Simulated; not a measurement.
# Ti20, a composed functional +U: a self-consistent calculation at fixed positions

Program: an electronic-structure code (development build), plane waves with its own PAW datasets. The cell is a slab in vacuum. It was generated, and needn't be a real material.

## Input

Lengths are in Å, energies in eV and positions fractional. Keys for the starting density, mixing and convergence are left out.

```yaml
crystal:
  lattice:
    - [2.999918, 0.0, 0.0]
    - [1.43766, -5.158505, 0.0]
    - [0.0, 0.0, 37.16188608]
  atoms:
    - { symbol: Ti, position: [0.177369, 0.156332, 0.22872897] }
    - { symbol: Ti, position: [0.765198, 0.951474, 0.28458517] }
    - { symbol: Ti, position: [0.352207, 0.730443, 0.34734528] }
    - { symbol: Ti, position: [0.951867, 0.511398, 0.40395824] }
    - { symbol: Ti, position: [0.539654, 0.289023, 0.46504009] }
    - { symbol: Ti, position: [0.124068, 0.108768, 0.52355708] }
    - { symbol: Ti, position: [0.726834, 0.878815, 0.58098592] }
    - { symbol: Ti, position: [0.314397, 0.666297, 0.64285942] }
    - { symbol: Ti, position: [0.909528, 0.422228, 0.70252464] }
    - { symbol: Ti, position: [0.528431, 0.230773, 0.76187688] }
    - { symbol: Ti, position: [0.432388, 0.627105, 0.23769581] }
    - { symbol: Ti, position: [0.025321, 0.414666, 0.29774765] }
    - { symbol: Ti, position: [0.596283, 0.20981, 0.35861245] }
    - { symbol: Ti, position: [0.215822, 0.985637, 0.41847146] }
    - { symbol: Ti, position: [0.796077, 0.78207, 0.47471331] }
    - { symbol: Ti, position: [0.419974, 0.538162, 0.53524188] }
    - { symbol: Ti, position: [0.974178, 0.321439, 0.59739056] }
    - { symbol: Ti, position: [0.576809, 0.13364, 0.65354811] }
    - { symbol: Ti, position: [0.198865, 0.910939, 0.71537316] }
    - { symbol: Ti, position: [0.782015, 0.687121, 0.77127103] }
kpoints:
  mp_grid: { grid: [6, 4, 1], shift: [0.5, 0.0, 0.0] }
magnetization:
  spin_polarized: false
scf:
  occupations: { method: fermi_dirac }
hamiltonian:
  pseudopotentials: { kind: paw }
  xc: { exchange: r2scan, correlation: pbesol }
  hubbard:
    projectors: all-electron-ortho-atomic
    sites: [{ species: Ti, l: d, u_eff: 3.31 }]
efield:
  axis: 3
  dipole_correction: true
  amplitude: 0.038
basis:
  ecutwfc: 500
```

## Result

- Free energy: -50084.4753 eV per cell, -2504.2238 eV per atom (its zero depends on the PAW datasets)
- Energy extrapolated to zero smearing: -50084.1827 eV per cell
- Valence electrons: 240
- k-points at the start of the run: 12
- Spin: not polarised

Electrons near each atom are the smooth valence density's integral over a sphere (radii in Å: Ti 1.40). The spheres may overlap, only waves up to 11 Å⁻¹ are summed, and the values aren't ionic charges.

| Atom | Electrons |
|---|---|
| Ti 1 | 10.79 |
| Ti 2 | 10.91 |
| Ti 3 | 10.89 |
| Ti 4 | 10.94 |
| Ti 5 | 10.96 |
| Ti 6 | 10.96 |
| Ti 7 | 10.88 |
| Ti 8 | 10.86 |
| Ti 9 | 10.93 |
| Ti 10 | 10.79 |
| Ti 11 | 10.76 |
| Ti 12 | 10.88 |
| Ti 13 | 10.92 |
| Ti 14 | 10.96 |
| Ti 15 | 10.92 |
| Ti 16 | 10.90 |
| Ti 17 | 10.91 |
| Ti 18 | 10.96 |
| Ti 19 | 10.91 |
| Ti 20 | 10.78 |

Eigenvalues of the Hubbard occupation matrices (for one spin):

- Ti 1 3d: 0.10 0.14 0.19 0.33 0.64
- Ti 2 3d: 0.21 0.26 0.29 0.32 0.37
- Ti 3 3d: 0.21 0.26 0.29 0.32 0.36
- Ti 4 3d: 0.23 0.26 0.30 0.31 0.35
- Ti 5 3d: 0.24 0.27 0.30 0.32 0.34
- Ti 6 3d: 0.26 0.27 0.31 0.31 0.32
- Ti 7 3d: 0.19 0.24 0.29 0.33 0.39
- Ti 8 3d: 0.20 0.23 0.29 0.31 0.42
- Ti 9 3d: 0.20 0.25 0.28 0.34 0.39
- Ti 10 3d: 0.13 0.20 0.27 0.37 0.45
- Ti 11 3d: 0.12 0.21 0.26 0.36 0.45
- Ti 12 3d: 0.23 0.24 0.28 0.33 0.36
- Ti 13 3d: 0.24 0.25 0.30 0.31 0.35
- Ti 14 3d: 0.23 0.26 0.30 0.32 0.35
- Ti 15 3d: 0.20 0.23 0.30 0.31 0.43
- Ti 16 3d: 0.21 0.24 0.25 0.35 0.40
- Ti 17 3d: 0.26 0.27 0.29 0.30 0.31
- Ti 18 3d: 0.24 0.28 0.30 0.31 0.33
- Ti 19 3d: 0.22 0.25 0.31 0.31 0.37
- Ti 20 3d: 0.09 0.12 0.17 0.39 0.62

Long-wave Fourier components of the smooth valence density, as its integral over the cell times exp(-iG·r), in electrons:

| h k l | d, Å | Re | Im |
|---|---|---|---|
| 0 0 1 | 37.162 | -123 | 0.05 |
| 0 0 2 | 18.581 | -35.8 | 0.23 |
| 0 0 3 | 12.387 | 26.9 | -0.90 |
| 0 0 4 | 9.290 | 31.5 | 1.24 |
| 0 0 5 | 7.432 | -2.13 | -0.65 |
| 0 0 6 | 6.194 | -24.9 | -0.20 |
| 0 0 7 | 5.309 | -9.70 | 0.41 |
| 0 1 0 | 5.159 | -0.12 | -6.30 |
| 0 1 1 | 5.109 | -1.93 | 3.29 |
| 0 1 -1 | 5.109 | -1.25 | 4.64 |
| 0 1 2 | 4.971 | 0.24 | -2.40 |
| 0 1 -2 | 4.971 | 5.94 | 1.70 |
| 0 1 3 | 4.762 | -1.35 | 0.44 |
| 0 1 -3 | 4.762 | -3.18 | -1.52 |

This state isn't known to be the ground state.
